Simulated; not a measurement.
# Ta2O7SrLi2, PBE: a self-consistent calculation at fixed positions

Program: an electronic-structure code (development build), plane waves with its own PAW datasets. The cell is strained, with displaced atoms. It was generated, and needn't be a real material.

## Input

Lengths are in Å, energies in eV and positions fractional. Keys for the starting density, mixing and convergence are left out.

```yaml
crystal:
  lattice:
    - [-0.020371, 3.866432, 0.026624]
    - [3.951089, -0.020371, 0.05483]
    - [1.839039, 1.861692, -8.813713]
  atoms:
    - { symbol: Ta, position: [0.392655, 0.378702, 0.224764] }
    - { symbol: Ta, position: [0.612382, 0.632375, 0.768664] }
    - { symbol: O, position: [0.284537, 0.283405, 0.432162] }
    - { symbol: O, position: [0.726421, 0.720499, 0.558193] }
    - { symbol: O, position: [0.607586, 0.10256, 0.798195] }
    - { symbol: O, position: [0.098194, 0.603968, 0.797266] }
    - { symbol: O, position: [0.410371, 0.909497, 0.199641] }
    - { symbol: O, position: [0.890953, 0.401966, 0.20769] }
    - { symbol: Sr, position: [0.996658, 0.017856, 0.003935] }
    - { symbol: O, position: [0.503945, 0.495127, 0.999512] }
    - { symbol: Li, position: [0.754794, 0.245132, 0.501027] }
    - { symbol: Li, position: [0.263216, 0.751717, 0.505061] }
kpoints:
  mp_grid: { grid: [5, 5, 2], shift: [0.0, 0.5, 0.5] }
magnetization:
  spin_polarized: false
scf:
  occupations: { method: fermi_dirac }
  lower_state_search: "off"
hamiltonian:
  pseudopotentials: { kind: paw }
  xc: pbe
basis:
  ecutwfc: 420
```

## Result

- Free energy: -27805.7808 eV per cell, -2317.1484 eV per atom (its zero depends on the PAW datasets)
- Energy extrapolated to zero smearing: -27805.7808 eV per cell
- Valence electrons: 84
- k-points at the start of the run: 25
- Spin: not polarised

Electrons near each atom are the smooth valence density's integral over a sphere (radii in Å: Ta 1.40, O 0.95, Sr 1.40, Li 1.40). The spheres may overlap, only waves up to 11 Å⁻¹ are summed, and the values aren't ionic charges.

| Atom | Electrons |
|---|---|
| Ta 1 | 12.38 |
| Ta 2 | 12.18 |
| O 3 | 5.81 |
| O 4 | 5.80 |
| O 5 | 5.81 |
| O 6 | 5.85 |
| O 7 | 5.83 |
| O 8 | 5.87 |
| Sr 9 | 8.13 |
| O 10 | 5.83 |
| Li 11 | 3.34 |
| Li 12 | 3.37 |

Long-wave Fourier components of the smooth valence density, as its integral over the cell times exp(-iG·r), in electrons:

| h k l | d, Å | Re | Im |
|---|---|---|---|
| 0 0 1 | 8.851 | 8.48 | -0.41 |
| 0 0 2 | 4.426 | -10.9 | -0.55 |
| 0 1 0 | 3.878 | -12.3 | -0.60 |
| 0 1 1 | 3.832 | -14.4 | -0.81 |
| 1 0 0 | 3.788 | -13.7 | 1.26 |
| 1 0 1 | 3.766 | -13.0 | 0.60 |
| 0 1 -1 | 3.326 | 15.0 | -1.20 |
| 1 0 -1 | 3.255 | 12.4 | -0.61 |
| 0 1 2 | 3.240 | 12.6 | -0.79 |
| 1 0 2 | 3.213 | 13.2 | 0.17 |
| 0 0 3 | 2.950 | -16.9 | -0.55 |
| 1 -1 0 | 2.778 | 8.10 | 0.29 |
| 1 1 1 | 2.748 | 8.03 | 0.05 |
| 0 1 -2 | 2.674 | 2.43 | -0.06 |

This state isn't known to be the ground state.
